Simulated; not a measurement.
# Cs2I6Cu2, PBE: a self-consistent calculation at fixed positions

Program: an electronic-structure code (development build), plane waves with its own PAW datasets. The cell is a known structure type with other elements put in, then strained and with its atoms displaced. It was generated, and needn't be a real material.

## Input

Lengths are in Å, energies in eV and positions fractional. Keys for the starting density, mixing and convergence are left out.

```yaml
crystal:
  lattice:
    - [8.22329, -0.022327, 0.101617]
    - [-4.13098, 7.2048, -0.127161]
    - [0.086331, -0.074902, 7.02079]
  atoms:
    - { symbol: Cs, position: [0.318403, 0.653201, 0.774877] }
    - { symbol: Cs, position: [0.665813, 0.303922, 0.255579] }
    - { symbol: I, position: [0.172129, 0.82024, 0.229961] }
    - { symbol: I, position: [0.340421, 0.152911, 0.753902] }
    - { symbol: I, position: [0.161911, 0.381103, 0.225369] }
    - { symbol: I, position: [0.82439, 0.180287, 0.765006] }
    - { symbol: I, position: [0.655012, 0.825429, 0.271434] }
    - { symbol: I, position: [0.803126, 0.650795, 0.718281] }
    - { symbol: Cu, position: [0.005549, 0.993177, 0.997301] }
    - { symbol: Cu, position: [0.996915, 0.018851, 0.531055] }
kpoints:
  mp_grid: { grid: [3, 3, 3], shift: [0.0, 0.5, 0.0] }
magnetization:
  spin_polarized: false
scf:
  occupations: { method: fermi_dirac }
  lower_state_search: "off"
hamiltonian:
  pseudopotentials: { kind: paw }
  xc: pbe
basis:
  ecutwfc: 420
```

## Result

- Free energy: -69674.7678 eV per cell, -6967.4768 eV per atom (its zero depends on the PAW datasets)
- Energy extrapolated to zero smearing: -69674.6149 eV per cell
- Valence electrons: 158
- k-points at the start of the run: 14
- Spin: not polarised

Electrons near each atom are the smooth valence density's integral over a sphere (radii in Å: Cs 1.40, I 1.40, Cu 1.40). The spheres may overlap, only waves up to 11 Å⁻¹ are summed, and the values aren't ionic charges.

| Atom | Electrons |
|---|---|
| Cs 1 | 6.68 |
| Cs 2 | 6.67 |
| I 3 | 15.02 |
| I 4 | 15.03 |
| I 5 | 15.04 |
| I 6 | 15.05 |
| I 7 | 15.03 |
| I 8 | 15.03 |
| Cu 9 | 17.90 |
| Cu 10 | 17.94 |

Long-wave Fourier components of the smooth valence density, as its integral over the cell times exp(-iG·r), in electrons:

| h k l | d, Å | Re | Im |
|---|---|---|---|
| 0 1 0 | 7.192 | 37.9 | 0.90 |
| 1 -1 0 | 7.153 | 33.8 | 3.37 |
| 1 0 0 | 7.122 | 39.6 | 0.77 |
| 0 0 1 | 7.018 | 2.21 | 3.76 |
| 1 -1 1 | 5.091 | 14.1 | 7.40 |
| 0 1 -1 | 5.077 | -17.7 | -7.57 |
| 1 0 1 | 5.026 | -13.2 | -7.14 |
| 1 0 -1 | 4.972 | 18.2 | -9.92 |
| 0 1 1 | 4.971 | 18.9 | 4.38 |
| 1 -1 -1 | 4.932 | -21.3 | -8.61 |
| 1 -2 0 | 4.151 | 18.3 | -10.7 |
| 1 1 0 | 4.133 | 17.4 | -1.80 |
| 2 -1 0 | 4.111 | 15.5 | 8.68 |
| 1 -2 1 | 3.622 | -3.46 | -5.63 |

This state isn't known to be the ground state.
